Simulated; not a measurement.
# Ge6Mn6Lu, PBE: a self-consistent calculation at fixed positions

Program: an electronic-structure code (development build), plane waves with its own PAW datasets. The cell is strained, with displaced atoms. It was generated, and needn't be a real material.

## Input

Lengths are in Å, energies in eV and positions fractional. Keys for the starting density, mixing and convergence are left out.

```yaml
crystal:
  lattice:
    - [2.463753, 4.374177, -0.116779]
    - [-2.711108, 4.516988, -0.096306]
    - [-0.031956, -0.192027, 8.206614]
  atoms:
    - { symbol: Ge, position: [0.971484, 0.051717, 0.166994] }
    - { symbol: Ge, position: [0.025253, 0.968654, 0.876966] }
    - { symbol: Ge, position: [0.353956, 0.259576, 0.033893] }
    - { symbol: Ge, position: [0.622755, 0.728309, 0.957389] }
    - { symbol: Mn, position: [0.506028, 0.565172, 0.26588] }
    - { symbol: Mn, position: [0.511079, 0.972893, 0.249011] }
    - { symbol: Mn, position: [0.975367, 0.509981, 0.225419] }
    - { symbol: Mn, position: [0.981844, 0.545086, 0.768124] }
    - { symbol: Mn, position: [0.521758, 0.000354, 0.744512] }
    - { symbol: Mn, position: [0.509931, 0.496971, 0.776117] }
    - { symbol: Lu, position: [0.010923, 0.071047, 0.512964] }
    - { symbol: Ge, position: [0.274873, 0.364072, 0.526852] }
    - { symbol: Ge, position: [0.677812, 0.666737, 0.520454] }
kpoints:
  mp_grid: { grid: [4, 4, 3], shift: [0.0, 0.5, 0.5] }
magnetization:
  spin_polarized: false
scf:
  occupations: { method: fermi_dirac }
  lower_state_search: "off"
hamiltonian:
  pseudopotentials: { kind: paw }
  xc: pbe
basis:
  ecutwfc: 420
```

## Result

- Free energy: -63893.0740 eV per cell, -4914.8518 eV per atom (its zero depends on the PAW datasets)
- Energy extrapolated to zero smearing: -63892.7703 eV per cell
- Valence electrons: 199
- k-points at the start of the run: 24
- Spin: not polarised

Electrons near each atom are the smooth valence density's integral over a sphere (radii in Å: Ge 1.40, Mn 1.40, Lu 1.40). The spheres may overlap, only waves up to 11 Å⁻¹ are summed, and the values aren't ionic charges.

| Atom | Electrons |
|---|---|
| Ge 1 | 13.20 |
| Ge 2 | 13.14 |
| Ge 3 | 13.31 |
| Ge 4 | 13.78 |
| Mn 5 | 14.90 |
| Mn 6 | 15.10 |
| Mn 7 | 14.87 |
| Mn 8 | 15.11 |
| Mn 9 | 15.16 |
| Mn 10 | 15.02 |
| Lu 11 | 23.07 |
| Ge 12 | 13.33 |
| Ge 13 | 13.45 |

Long-wave Fourier components of the smooth valence density, as its integral over the cell times exp(-iG·r), in electrons:

| h k l | d, Å | Re | Im |
|---|---|---|---|
| 0 0 1 | 8.199 | -3.59 | 4.27 |
| 0 1 0 | 4.579 | 1.50 | 2.08 |
| 1 1 0 | 4.437 | -14.6 | -18.5 |
| 1 0 0 | 4.362 | -3.99 | 3.90 |
| 0 0 2 | 4.100 | -15.7 | -2.82 |
| 0 1 -1 | 4.025 | 6.00 | 9.51 |
| 1 1 -1 | 3.982 | 0.93 | 10.1 |
| 0 1 1 | 3.971 | -3.07 | 4.20 |
| 1 0 -1 | 3.903 | -10.3 | 2.86 |
| 1 1 1 | 3.826 | -14.7 | 7.62 |
| 1 0 1 | 3.801 | -12.0 | -0.17 |
| 1 1 -2 | 3.085 | 4.67 | -15.4 |
| 0 1 -2 | 3.079 | 33.5 | -11.1 |
| 1 0 -2 | 3.036 | 21.4 | -3.38 |

This state isn't known to be the ground state.
